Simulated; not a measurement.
# GeCu2Se4Cd, r2SCAN with spin-orbit coupling: a self-consistent calculation at fixed positions

Program: an electronic-structure code (development build), plane waves with its own PAW datasets. The cell matches entry 1531472 of the Crystallography Open Database, at 1.042 times its volume per atom.

## Input

Lengths are in Å, energies in eV and positions fractional. Keys for the starting density, mixing and convergence are left out.

```yaml
crystal:
  lattice:
    - [0.0, 5.827704, 0.0]
    - [5.827704, 0.0, 0.0]
    - [2.913852, 2.913852, -5.60309]
  atoms:
    - { symbol: Ge, position: [0.5, 0.5, 0.0] }
    - { symbol: Cu, position: [0.25, 0.75, 0.5] }
    - { symbol: Cu, position: [0.75, 0.25, 0.5] }
    - { symbol: Se, position: [0.4042, 0.4042, 0.7326] }
    - { symbol: Se, position: [0.5958, 0.1368, 0.2674] }
    - { symbol: Se, position: [0.8632, 0.8632, 0.7326] }
    - { symbol: Se, position: [0.1368, 0.5958, 0.2674] }
    - { symbol: Cd, position: [0.0, 0.0, 0.0] }
kpoints:
  mp_grid: { grid: [4, 4, 3], shift: [0.5, 0.5, 0.5] }
magnetization:
  noncollinear: true
  spin_orbit: true
scf:
  occupations: { method: fermi_dirac }
hamiltonian:
  pseudopotentials: { kind: paw_fr }
  xc: r2scan
basis:
  ecutwfc: 500
```

## Result

- Free energy: -47722.0599 eV per cell, -5965.2575 eV per atom (its zero depends on the PAW datasets)
- Energy extrapolated to zero smearing: -47722.0581 eV per cell
- Valence electrons: 136
- k-points at the start of the run: 16
- Spin: spinor wavefunctions, with every site's spin moment under 0.01 μB

Electrons near each atom are the smooth valence density's integral over a sphere (radii in Å: Ge 1.40, Cu 1.40, Se 1.40, Cd 1.40). The spheres may overlap, only waves up to 11 Å⁻¹ are summed, and the values aren't ionic charges.

| Atom | Electrons |
|---|---|
| Ge 1 | 12.98 |
| Cu 2 | 18.53 |
| Cu 3 | 18.53 |
| Se 4 | 15.13 |
| Se 5 | 15.13 |
| Se 6 | 15.13 |
| Se 7 | 15.13 |
| Cd 8 | 18.65 |

Long-wave Fourier components of the smooth valence density, as its integral over the cell times exp(-iG·r), in electrons:

| h k l | d, Å | Re | Im |
|---|---|---|---|
| 0 0 1 | 5.603 | -11.3 | 0.00 |
| 0 1 0 | 5.170 | 0.45 | 0.00 |
| 1 0 0 | 5.170 | 0.45 | 0.00 |
| 0 1 1 | 5.170 | 0.45 | 0.00 |
| 1 0 1 | 5.170 | 0.45 | 0.00 |
| 1 1 1 | 4.121 | -4.98 | 0.00 |
| 1 -1 0 | 4.121 | -4.97 | 0.00 |
| 1 1 0 | 3.320 | 54.7 | 45.3 |
| 1 -1 1 | 3.320 | 54.7 | 45.3 |
| 1 -1 -1 | 3.320 | 54.7 | -45.3 |
| 1 1 2 | 3.320 | 54.7 | -45.3 |
| 0 1 -1 | 3.145 | 8.80 | 0.00 |
| 1 0 -1 | 3.145 | 8.80 | 0.00 |
| 0 1 2 | 3.145 | 8.80 | 0.00 |

This state isn't known to be the ground state.
